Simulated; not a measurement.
# Mo2N4, a composed functional: a self-consistent calculation at fixed positions

Program: an electronic-structure code (development build), plane waves with its own PAW datasets. The cell is a known structure type with other elements put in, at an estimated volume. It was generated, and needn't be a real material.

## Input

Lengths are in Å, energies in eV and positions fractional. Keys for the starting density, mixing and convergence are left out.

```yaml
crystal:
  lattice:
    - [1.330774, 2.304968, 0.0]
    - [-1.330774, 2.304968, 0.0]
    - [0.0, 0.0, 10.462061]
  atoms:
    - { symbol: Mo, position: [0.33333, 0.33334, 0.25] }
    - { symbol: Mo, position: [0.66666, 0.66667, 0.75] }
    - { symbol: "N", position: [0.33333, 0.33334, 0.625] }
    - { symbol: "N", position: [0.66666, 0.66667, 0.125] }
    - { symbol: "N", position: [0.33333, 0.33334, 0.875] }
    - { symbol: "N", position: [0.66667, 0.66667, 0.375] }
kpoints:
  mp_grid: { grid: [8, 8, 2], shift: [0.0, 0.0, 0.5] }
magnetization:
  spin_polarized: false
scf:
  occupations: { method: gaussian, width: 0.0394 }
  lower_state_search: "off"
hamiltonian:
  pseudopotentials: { kind: paw }
  xc: { exchange: r2scan, correlation: pbe }
basis:
  ecutwfc: 500
```

## Result

- Free energy: -11467.5875 eV per cell, -1911.2646 eV per atom (its zero depends on the PAW datasets)
- Energy extrapolated to zero smearing: -11467.5855 eV per cell
- Valence electrons: 48
- k-points at the start of the run: 10
- Spin: not polarised

Electrons near each atom are the smooth valence density's integral over a sphere (radii in Å: Mo 1.40, N 1.02). The spheres may overlap, only waves up to 11 Å⁻¹ are summed, and the values aren't ionic charges.

| Atom | Electrons |
|---|---|
| Mo 1 | 13.97 |
| Mo 2 | 13.97 |
| N 3 | 4.89 |
| N 4 | 4.89 |
| N 5 | 4.89 |
| N 6 | 4.89 |

Long-wave Fourier components of the smooth valence density, as its integral over the cell times exp(-iG·r), in electrons:

| h k l | d, Å | Re | Im |
|---|---|---|---|
| 0 0 2 | 5.231 | -22.1 | 0.00 |
| 0 0 4 | 2.615 | 1.36 | 0.00 |
| 0 1 0 | 2.305 | -10.6 | 0.00 |
| 1 0 0 | 2.305 | -10.6 | 0.00 |
| 1 1 0 | 2.305 | -10.6 | 0.00 |
| 0 1 1 | 2.251 | -3.14 | 0.00 |
| 0 1 -1 | 2.251 | 3.14 | 0.00 |
| 1 0 1 | 2.251 | -3.14 | 0.00 |
| 1 0 -1 | 2.251 | 3.14 | 0.00 |
| 1 1 1 | 2.251 | 3.14 | 0.00 |
| 1 1 -1 | 2.251 | -3.14 | 0.00 |
| 0 1 2 | 2.109 | 4.89 | 0.00 |
| 0 1 -2 | 2.109 | 4.89 | 0.00 |
| 1 0 2 | 2.109 | 4.89 | 0.00 |

This state isn't known to be the ground state.
